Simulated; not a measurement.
# Eu2F4, PBEsol +U: a self-consistent calculation at fixed positions

Program: an electronic-structure code (development build), plane waves with its own PAW datasets. The cell is a known structure type with other elements put in, at an estimated volume. It was generated, and needn't be a real material.

## Input

Lengths are in Å, energies in eV and positions fractional. Keys for the starting density, mixing and convergence are left out.

```yaml
crystal:
  lattice:
    - [2.93165456, 2.93165456, 0.0]
    - [-2.93165456, 2.93165456, 0.0]
    - [0.0, 0.0, 5.86330912]
  atoms:
    - { symbol: Eu, position: [0.0, 0.0, 0.0], spin: 7.0 }
    - { symbol: Eu, position: [0.5, 0.5, 0.5], spin: -7.0 }
    - { symbol: F, position: [0.5, 0.0, 0.25] }
    - { symbol: F, position: [0.0, 0.5, 0.75] }
    - { symbol: F, position: [0.5, 0.0, 0.75] }
    - { symbol: F, position: [0.0, 0.5, 0.25] }
kpoints:
  mp_grid: { grid: [4, 4, 3], shift: [0.0, 0.0, 0.0] }
magnetization:
  spin_polarized: true
scf:
  occupations: { method: fermi_dirac, width: 0.0239 }
hamiltonian:
  pseudopotentials: { kind: paw }
  xc: pbesol
  hubbard:
    projectors: all-electron-ortho-atomic
    sites: [{ species: Eu, l: f, u_eff: 6.68 }]
basis:
  ecutwfc: 420
```

## Result

- Free energy: -20541.7340 eV per cell, -3423.6223 eV per atom (its zero depends on the PAW datasets)
- Energy extrapolated to zero smearing: -20541.7340 eV per cell
- Valence electrons: 62
- k-points at the start of the run: 12
- Spin: collinear
- Total spin moment of the cell: about 0.0 μB

Electrons near each atom are the smooth valence density's integral over a sphere (radii in Å: Eu 1.40, F 0.96). The spheres may overlap, only waves up to 11 Å⁻¹ are summed, and the values aren't ionic charges. The spin moments are the program's own, from other spheres that don't overlap.

| Atom | Electrons | Spin moment, μB |
|---|---|---|
| Eu 1 | 14.86 | 6.79 |
| Eu 2 | 14.86 | -6.79 |
| F 3 | 6.70 | 0.00 |
| F 4 | 6.70 | 0.00 |
| F 5 | 6.70 | 0.00 |
| F 6 | 6.70 | 0.00 |

Long-wave Fourier components of the smooth valence density, as its integral over the cell times exp(-iG·r), in electrons:

| h k l | d, Å | Re | Im |
|---|---|---|---|
| 0 1 1 | 3.385 | 21.8 | 0.00 |
| 0 1 -1 | 3.385 | 21.8 | 0.00 |
| 1 0 1 | 3.385 | 21.8 | 0.00 |
| 1 0 -1 | 3.385 | 21.8 | 0.00 |
| 0 0 2 | 2.932 | -2.53 | 0.00 |
| 1 1 0 | 2.932 | -2.53 | 0.00 |
| 1 -1 0 | 2.932 | -2.53 | 0.00 |
| 0 2 0 | 2.073 | 29.5 | 0.00 |
| 1 1 2 | 2.073 | 29.5 | 0.00 |
| 1 1 -2 | 2.073 | 29.5 | 0.00 |
| 1 -1 2 | 2.073 | 29.5 | 0.00 |
| 1 -1 -2 | 2.073 | 29.5 | 0.00 |
| 2 0 0 | 2.073 | 29.5 | 0.00 |
| 1 -2 1 | 1.768 | 9.77 | 0.00 |

This state isn't known to be the ground state.
